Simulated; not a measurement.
# Ir4B4Ce2, r2SCAN: a self-consistent calculation at fixed positions

Program: an electronic-structure code (development build), plane waves with its own PAW datasets. The cell matches entry 1510949 of the Crystallography Open Database, at 1.027 times its volume per atom.

## Input

Lengths are in Å, energies in eV and positions fractional. Keys for the starting density, mixing and convergence are left out.

```yaml
crystal:
  lattice:
    - [0.0, 4.73175863, 3.0366196]
    - [5.3704628, 0.0, 3.0366196]
    - [5.3704628, 4.73175863, 0.0]
  atoms:
    - { symbol: Ir, position: [0.75434, 0.49566, 0.49566] }
    - { symbol: Ir, position: [0.49566, 0.75434, 0.75434] }
    - { symbol: Ir, position: [0.24566, 0.50434, 0.50434] }
    - { symbol: Ir, position: [0.50434, 0.24566, 0.24566] }
    - { symbol: B, position: [0.447, 0.803, 0.447] }
    - { symbol: B, position: [0.803, 0.447, 0.803] }
    - { symbol: B, position: [0.553, 0.197, 0.553] }
    - { symbol: B, position: [0.197, 0.553, 0.197] }
    - { symbol: Ce, position: [0.125, 0.125, 0.125] }
    - { symbol: Ce, position: [0.875, 0.875, 0.875] }
kpoints:
  mp_grid: { grid: [4, 4, 4], shift: [0.0, 0.0, 0.0] }
magnetization:
  spin_polarized: true
scf:
  occupations: { method: fermi_dirac, width: 0.0101 }
hamiltonian:
  pseudopotentials: { kind: paw }
  xc: r2scan
basis:
  ecutwfc: 500
```

## Result

- Free energy: -61608.6938 eV per cell, -6160.8694 eV per atom (its zero depends on the PAW datasets)
- Energy extrapolated to zero smearing: -61608.6925 eV per cell
- Valence electrons: 104
- k-points at the start of the run: 18
- Spin: collinear
- Total spin moment of the cell: about 2.3 μB

Electrons near each atom are the smooth valence density's integral over a sphere (radii in Å: Ir 1.40, B 1.15, Ce 1.40). The spheres may overlap, only waves up to 11 Å⁻¹ are summed, and the values aren't ionic charges. The spin moments are the program's own, from other spheres that don't overlap.

| Atom | Electrons | Spin moment, μB |
|---|---|---|
| Ir 1 | 16.41 | 0.00 |
| Ir 2 | 16.41 | 0.00 |
| Ir 3 | 16.41 | 0.00 |
| Ir 4 | 16.41 | 0.00 |
| B 5 | 3.10 | 0.00 |
| B 6 | 3.10 | 0.00 |
| B 7 | 3.10 | 0.00 |
| B 8 | 3.10 | 0.00 |
| Ce 9 | 9.30 | 0.98 |
| Ce 10 | 9.30 | 0.98 |

Long-wave Fourier components of the smooth valence density, as its integral over the cell times exp(-iG·r), in electrons:

| h k l | d, Å | Re | Im |
|---|---|---|---|
| 0 0 1 | 4.615 | -17.9 | 0.00 |
| 0 1 0 | 4.615 | -17.9 | 0.00 |
| 1 0 0 | 4.615 | -17.9 | 0.00 |
| 1 1 1 | 4.615 | 17.9 | 0.00 |
| 1 1 2 | 3.550 | -4.75 | 0.00 |
| 1 -1 0 | 3.550 | 4.75 | 0.00 |
| 0 1 2 | 2.932 | -25.7 | 0.00 |
| 0 2 1 | 2.932 | -25.7 | 0.00 |
| 1 2 2 | 2.932 | -25.7 | 0.00 |
| 1 -1 -1 | 2.932 | 25.7 | 0.00 |
| 1 0 2 | 2.709 | 8.98 | 0.00 |
| 1 -1 1 | 2.709 | -8.98 | 0.00 |
| 2 0 1 | 2.709 | 8.98 | 0.00 |
| 2 1 2 | 2.709 | 8.98 | 0.00 |

This state isn't known to be the ground state. An open f shell has many self-consistent states, and a run often ends in a higher one.
